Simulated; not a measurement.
# Si4Mo4Ir4, r2SCAN: a self-consistent calculation at fixed positions

Program: an electronic-structure code (development build), plane waves with its own PAW datasets. The cell is a known structure type with other elements put in, at an estimated volume. It was generated, and needn't be a real material.

## Input

Lengths are in Å, energies in eV and positions fractional. Keys for the starting density, mixing and convergence are left out.

```yaml
crystal:
  lattice:
    - [6.325067, 0.0, 0.0]
    - [0.0, 3.722907, 0.0]
    - [0.0, 0.0, 7.251075]
  atoms:
    - { symbol: Si, position: [0.7788, 0.25, 0.6345] }
    - { symbol: Si, position: [0.7212, 0.75, 0.1345] }
    - { symbol: Si, position: [0.2788, 0.25, 0.8655] }
    - { symbol: Si, position: [0.2212, 0.75, 0.3655] }
    - { symbol: Mo, position: [0.0263, 0.25, 0.1728] }
    - { symbol: Mo, position: [0.4737, 0.75, 0.6728] }
    - { symbol: Mo, position: [0.5263, 0.25, 0.3272] }
    - { symbol: Mo, position: [0.9737, 0.75, 0.8272] }
    - { symbol: Ir, position: [0.1473, 0.25, 0.5659] }
    - { symbol: Ir, position: [0.3527, 0.75, 0.0659] }
    - { symbol: Ir, position: [0.6473, 0.25, 0.9341] }
    - { symbol: Ir, position: [0.8527, 0.75, 0.4341] }
kpoints:
  mp_grid: { grid: [3, 5, 3], shift: [0.0, 0.0, 0.5] }
magnetization:
  spin_polarized: false
scf:
  occupations: { method: fermi_dirac }
  lower_state_search: "off"
hamiltonian:
  pseudopotentials: { kind: paw }
  xc: r2scan
basis:
  ecutwfc: 500
```

## Result

- Free energy: -70227.5317 eV per cell, -5852.2943 eV per atom (its zero depends on the PAW datasets)
- Energy extrapolated to zero smearing: -70227.3813 eV per cell
- Valence electrons: 140
- k-points at the start of the run: 12
- Spin: not polarised

Electrons near each atom are the smooth valence density's integral over a sphere (radii in Å: Si 1.40, Mo 1.40, Ir 1.40). The spheres may overlap, only waves up to 11 Å⁻¹ are summed, and the values aren't ionic charges.

| Atom | Electrons |
|---|---|
| Si 1 | 4.34 |
| Si 2 | 4.34 |
| Si 3 | 4.34 |
| Si 4 | 4.34 |
| Mo 5 | 12.60 |
| Mo 6 | 12.60 |
| Mo 7 | 12.60 |
| Mo 8 | 12.60 |
| Ir 9 | 16.47 |
| Ir 10 | 16.47 |
| Ir 11 | 16.47 |
| Ir 12 | 16.47 |

Long-wave Fourier components of the smooth valence density, as its integral over the cell times exp(-iG·r), in electrons:

| h k l | d, Å | Re | Im |
|---|---|---|---|
| 1 0 1 | 4.766 | -11.2 | 0.00 |
| 1 0 -1 | 4.766 | -11.2 | 0.00 |
| 0 0 2 | 3.626 | 10.3 | 0.00 |
| 0 1 1 | 3.312 | -8.12 | 0.00 |
| 0 1 -1 | 3.312 | 8.12 | 0.00 |
| 2 0 0 | 3.163 | 14.3 | 0.00 |
| 1 0 2 | 3.145 | -24.2 | 0.00 |
| 1 0 -2 | 3.145 | 24.2 | 0.00 |
| 1 1 1 | 2.934 | 23.5 | 0.00 |
| 1 1 -1 | 2.934 | 23.5 | 0.00 |
| 1 -1 1 | 2.934 | -23.5 | 0.00 |
| 1 -1 -1 | 2.934 | -23.5 | 0.00 |
| 2 0 1 | 2.899 | 5.37 | 0.00 |
| 2 0 -1 | 2.899 | -5.37 | 0.00 |

This state isn't known to be the ground state.
